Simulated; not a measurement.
# Cd2CaBi2, PBE: a self-consistent calculation at fixed positions

Program: an electronic-structure code (development build), plane waves with its own PAW datasets. The cell is a known structure type with other elements put in, at an estimated volume. It was generated, and needn't be a real material.

## Input

Lengths are in Å, energies in eV and positions fractional. Keys for the starting density, mixing and convergence are left out.

```yaml
crystal:
  lattice:
    - [4.830028, 0.0, 0.0]
    - [-2.415014, 4.182928, 0.0]
    - [0.0, 0.0, 8.117841]
  atoms:
    - { symbol: Cd, position: [0.3333, 0.6667, 0.6307] }
    - { symbol: Cd, position: [0.6667, 0.3333, 0.3693] }
    - { symbol: Ca, position: [0.0, 0.0, 0.0] }
    - { symbol: Bi, position: [0.3333, 0.6667, 0.2571] }
    - { symbol: Bi, position: [0.6667, 0.3333, 0.7429] }
kpoints:
  mp_grid: { grid: [4, 4, 3], shift: [0.0, 0.0, 0.0] }
magnetization:
  spin_polarized: false
scf:
  occupations: { method: fermi_dirac, width: 0.0281 }
  lower_state_search: "off"
hamiltonian:
  pseudopotentials: { kind: paw }
  xc: pbe
basis:
  ecutwfc: 420
```

## Result

- Free energy: -43120.2617 eV per cell, -8624.0523 eV per atom (its zero depends on the PAW datasets)
- Energy extrapolated to zero smearing: -43120.2604 eV per cell
- Valence electrons: 80
- k-points at the start of the run: 17
- Spin: not polarised

Electrons near each atom are the smooth valence density's integral over a sphere (radii in Å: Cd 1.40, Ca 1.40, Bi 1.40). The spheres may overlap, only waves up to 11 Å⁻¹ are summed, and the values aren't ionic charges.

| Atom | Electrons |
|---|---|
| Cd 1 | 18.70 |
| Cd 2 | 18.70 |
| Ca 3 | 8.30 |
| Bi 4 | 12.96 |
| Bi 5 | 12.96 |

Long-wave Fourier components of the smooth valence density, as its integral over the cell times exp(-iG·r), in electrons:

| h k l | d, Å | Re | Im |
|---|---|---|---|
| 0 0 1 | 8.118 | -17.9 | 0.00 |
| 0 1 0 | 4.183 | -19.6 | 0.00 |
| 1 0 0 | 4.183 | -19.6 | 0.00 |
| 1 -1 0 | 4.183 | -19.7 | 0.00 |
| 0 0 2 | 4.059 | -16.1 | 0.00 |
| 0 1 1 | 3.718 | 14.7 | 0.00 |
| 0 1 -1 | 3.718 | 19.7 | 0.00 |
| 1 0 1 | 3.718 | 19.7 | 0.00 |
| 1 0 -1 | 3.718 | 14.7 | 0.00 |
| 1 -1 1 | 3.718 | 14.7 | 0.00 |
| 1 -1 -1 | 3.718 | 19.7 | 0.00 |
| 0 1 2 | 2.913 | 35.6 | 0.00 |
| 0 1 -2 | 2.913 | -7.60 | 0.00 |
| 1 0 2 | 2.913 | -7.60 | 0.00 |

This state isn't known to be the ground state.
